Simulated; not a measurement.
# ReCaBa2O6, PBEsol +U: a self-consistent calculation at fixed positions

Program: an electronic-structure code (development build), plane waves with its own PAW datasets. The cell is a known structure type with other elements put in, at an estimated volume. It was generated, and needn't be a real material.

## Input

Lengths are in Å, energies in eV and positions fractional. Keys for the starting density, mixing and convergence are left out.

```yaml
crystal:
  lattice:
    - [0.0, 4.23736467, 4.23736467]
    - [4.23736467, 0.0, 4.23736467]
    - [4.23736467, 4.23736467, 0.0]
  atoms:
    - { symbol: Re, position: [0.0, 0.0, 0.0], spin: 1.0 }
    - { symbol: Ca, position: [0.5, 0.5, 0.5] }
    - { symbol: Ba, position: [0.25, 0.25, 0.25] }
    - { symbol: Ba, position: [0.75, 0.75, 0.75] }
    - { symbol: O, position: [0.769035141, 0.230964859, 0.230964859] }
    - { symbol: O, position: [0.230964859, 0.769035141, 0.769035141] }
    - { symbol: O, position: [0.230964859, 0.769035141, 0.230964859] }
    - { symbol: O, position: [0.769035141, 0.230964859, 0.769035141] }
    - { symbol: O, position: [0.230964859, 0.230964859, 0.769035141] }
    - { symbol: O, position: [0.769035141, 0.769035141, 0.230964859] }
kpoints:
  mp_grid: { grid: [4, 4, 4], shift: [0.0, 0.0, 0.0] }
magnetization:
  spin_polarized: true
scf:
  occupations: { method: gaussian, width: 0.0304 }
hamiltonian:
  pseudopotentials: { kind: paw }
  xc: pbesol
  hubbard:
    projectors: all-electron-ortho-atomic
    sites: [{ species: Re, l: d, u_eff: 3.05 }]
basis:
  ecutwfc: 420
```

## Result

- Free energy: -27628.3294 eV per cell, -2762.8329 eV per atom (its zero depends on the PAW datasets)
- Energy extrapolated to zero smearing: -27628.3294 eV per cell
- Valence electrons: 81
- k-points at the start of the run: 36 (the crystal's symmetry wasn't imposed)
- Spin: collinear
- Total spin moment of the cell: about 1.0 μB

Electrons near each atom are the smooth valence density's integral over a sphere (radii in Å: Re 1.40, Ca 1.40, Ba 1.40, O 0.95). The spheres may overlap, only waves up to 11 Å⁻¹ are summed, and the values aren't ionic charges. The spin moments are the program's own, from other spheres that don't overlap.

| Atom | Electrons | Spin moment, μB |
|---|---|---|
| Re 1 | 14.34 | 0.48 |
| Ca 2 | 8.80 | 0.01 |
| Ba 3 | 7.33 | 0.01 |
| Ba 4 | 7.33 | 0.01 |
| O 5 | 5.66 | 0.01 |
| O 6 | 5.66 | 0.01 |
| O 7 | 5.66 | 0.01 |
| O 8 | 5.66 | 0.01 |
| O 9 | 5.66 | 0.01 |
| O 10 | 5.66 | 0.01 |

Eigenvalues of the Hubbard occupation matrices (spin up; spin down):

- Re 1 5d: 0.44 0.44 0.48 0.48 0.93; 0.34 0.39 0.39 0.42 0.42

Long-wave Fourier components of the smooth valence density, as the integral over the cell of the density times exp(-iG·r), in electrons:

| h k l | d, Å | Re | Im |
|---|---|---|---|
| 0 0 1 | 4.893 | 7.61 | 0.00 |
| 0 1 0 | 4.893 | 7.59 | 0.00 |
| 1 0 0 | 4.893 | 7.61 | 0.00 |
| 1 1 1 | 4.893 | 7.61 | 0.00 |
| 0 1 1 | 4.237 | 17.5 | 0.00 |
| 1 0 1 | 4.237 | 17.5 | 0.00 |
| 1 1 0 | 4.237 | 17.5 | 0.00 |
| 1 2 1 | 2.996 | 11.9 | 0.00 |
| 2 1 1 | 2.996 | 12.0 | 0.00 |
| 0 1 -1 | 2.996 | 11.9 | 0.00 |
| 1 0 -1 | 2.996 | 12.0 | 0.00 |
| 1 1 2 | 2.996 | 12.0 | 0.00 |
| 1 -1 0 | 2.996 | 11.9 | 0.00 |
| 0 1 2 | 2.555 | 0.85 | 0.00 |

This state isn't known to be the ground state.
